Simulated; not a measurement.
# Tl2Sn2, PBE: a self-consistent calculation at fixed positions

Program: an electronic-structure code (development build), plane waves with its own PAW datasets. The cell is strained, with displaced atoms. It was generated, and needn't be a real material.

## Input

Lengths are in Å, energies in eV and positions fractional. Keys for the starting density, mixing and convergence are left out.

```yaml
crystal:
  lattice:
    - [5.38868, -0.145104, 0.008093]
    - [-0.145104, 5.197132, 0.126352]
    - [0.006926, 0.108136, 4.2545]
  atoms:
    - { symbol: Tl, position: [0.509251, 0.49406, 0.003897] }
    - { symbol: Sn, position: [0.990062, 0.498096, 0.490064] }
    - { symbol: Sn, position: [0.499951, 0.008594, 0.502] }
    - { symbol: Tl, position: [0.999864, 0.994528, 0.997276] }
kpoints:
  mp_grid: { grid: [4, 4, 4], shift: [0.0, 0.5, 0.0] }
magnetization:
  spin_polarized: false
scf:
  occupations: { method: fermi_dirac }
  lower_state_search: "off"
hamiltonian:
  pseudopotentials: { kind: paw }
  xc: pbe
basis:
  ecutwfc: 420
```

## Result

- Free energy: -34936.4119 eV per cell, -8734.1030 eV per atom (its zero depends on the PAW datasets)
- Energy extrapolated to zero smearing: -34936.3711 eV per cell
- Valence electrons: 54
- k-points at the start of the run: 32
- Spin: not polarised

Electrons near each atom are the smooth valence density's integral over a sphere (radii in Å: Tl 1.40, Sn 1.40). The spheres may overlap, only waves up to 11 Å⁻¹ are summed, and the values aren't ionic charges.

| Atom | Electrons |
|---|---|
| Tl 1 | 11.24 |
| Sn 2 | 12.06 |
| Sn 3 | 12.06 |
| Tl 4 | 11.24 |

Long-wave Fourier components of the smooth valence density, as its integral over the cell times exp(-iG·r), in electrons:

| h k l | d, Å | Re | Im |
|---|---|---|---|
| 1 0 0 | 5.383 | 0.00 | 1.32 |
| 0 1 0 | 5.186 | -0.01 | -0.77 |
| 0 0 1 | 4.251 | -2.16 | -0.58 |
| 1 -1 0 | 3.842 | -2.23 | -2.12 |
| 1 1 0 | 3.636 | -2.21 | -0.08 |
| 0 1 1 | 3.371 | -0.01 | 1.55 |
| 1 0 1 | 3.344 | 0.09 | -0.44 |
| 1 0 -1 | 3.328 | 0.00 | 0.24 |
| 0 1 -1 | 3.210 | 0.01 | -0.40 |
| 1 -1 -1 | 2.898 | 29.0 | -0.38 |
| 1 1 1 | 2.817 | 28.1 | 0.58 |
| 1 -1 1 | 2.804 | 27.9 | 0.31 |
| 1 1 -1 | 2.712 | 27.0 | -0.08 |
| 2 0 0 | 2.691 | 26.7 | 0.22 |

This state isn't known to be the ground state.
